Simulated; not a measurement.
# SnS4Cu2Zn, PBE: a self-consistent calculation at fixed positions

Program: an electronic-structure code (development build), plane waves with its own PAW datasets. The cell is a known structure type with other elements put in, then strained and with its atoms displaced. It was generated, and needn't be a real material.

## Input

Lengths are in Å, energies in eV and positions fractional. Keys for the starting density, mixing and convergence are left out.

```yaml
crystal:
  lattice:
    - [0.05018, 5.239385, 0.024354]
    - [5.244542, 0.05018, -0.01121]
    - [2.658533, 2.620512, -5.343972]
  atoms:
    - { symbol: Sn, position: [0.552413, 0.520513, 0.950859] }
    - { symbol: S, position: [0.596704, 0.640528, 0.278702] }
    - { symbol: S, position: [0.365958, 0.836206, 0.768019] }
    - { symbol: S, position: [0.104665, 0.087381, 0.273432] }
    - { symbol: S, position: [0.882978, 0.391909, 0.755417] }
    - { symbol: Cu, position: [0.722154, 0.283369, 0.48606] }
    - { symbol: Cu, position: [0.223699, 0.752193, 0.52993] }
    - { symbol: Zn, position: [0.980962, 0.004962, 0.007803] }
kpoints:
  mp_grid: { grid: [4, 4, 4], shift: [0.5, 0.5, 0.5] }
magnetization:
  spin_polarized: false
scf:
  occupations: { method: fermi_dirac }
  lower_state_search: "off"
hamiltonian:
  pseudopotentials: { kind: paw }
  xc: pbe
basis:
  ecutwfc: 420
```

## Result

- Free energy: -26201.6670 eV per cell, -3275.2084 eV per atom (its zero depends on the PAW datasets)
- Energy extrapolated to zero smearing: -26201.6667 eV per cell
- Valence electrons: 88
- k-points at the start of the run: 32
- Spin: not polarised

Electrons near each atom are the smooth valence density's integral over a sphere (radii in Å: Sn 1.40, S 1.32, Cu 1.40, Zn 1.40). The spheres may overlap, only waves up to 11 Å⁻¹ are summed, and the values aren't ionic charges.

| Atom | Electrons |
|---|---|
| Sn 1 | 12.98 |
| S 2 | 5.61 |
| S 3 | 5.79 |
| S 4 | 5.49 |
| S 5 | 6.00 |
| Cu 6 | 18.75 |
| Cu 7 | 19.27 |
| Zn 8 | 11.62 |

Long-wave Fourier components of the smooth valence density, as its integral over the cell times exp(-iG·r), in electrons:

| h k l | d, Å | Re | Im |
|---|---|---|---|
| 0 0 1 | 5.350 | -13.8 | 4.59 |
| 1 0 0 | 4.722 | -0.11 | 4.13 |
| 0 1 1 | 4.717 | -1.68 | -4.55 |
| 0 1 0 | 4.701 | -4.03 | 3.50 |
| 1 0 1 | 4.688 | 4.13 | 1.55 |
| 1 1 1 | 3.742 | -13.0 | -1.73 |
| 1 -1 0 | 3.671 | -11.9 | -8.19 |
| 1 1 0 | 3.071 | 46.7 | -11.9 |
| 1 1 2 | 3.062 | 46.5 | 10.8 |
| 1 -1 -1 | 3.041 | 41.8 | 17.9 |
| 1 -1 1 | 3.014 | 42.9 | -2.20 |
| 1 0 -1 | 2.961 | -2.00 | 4.92 |
| 0 1 2 | 2.955 | 5.77 | -6.87 |
| 0 1 -1 | 2.943 | 7.88 | 4.44 |

This state isn't known to be the ground state.
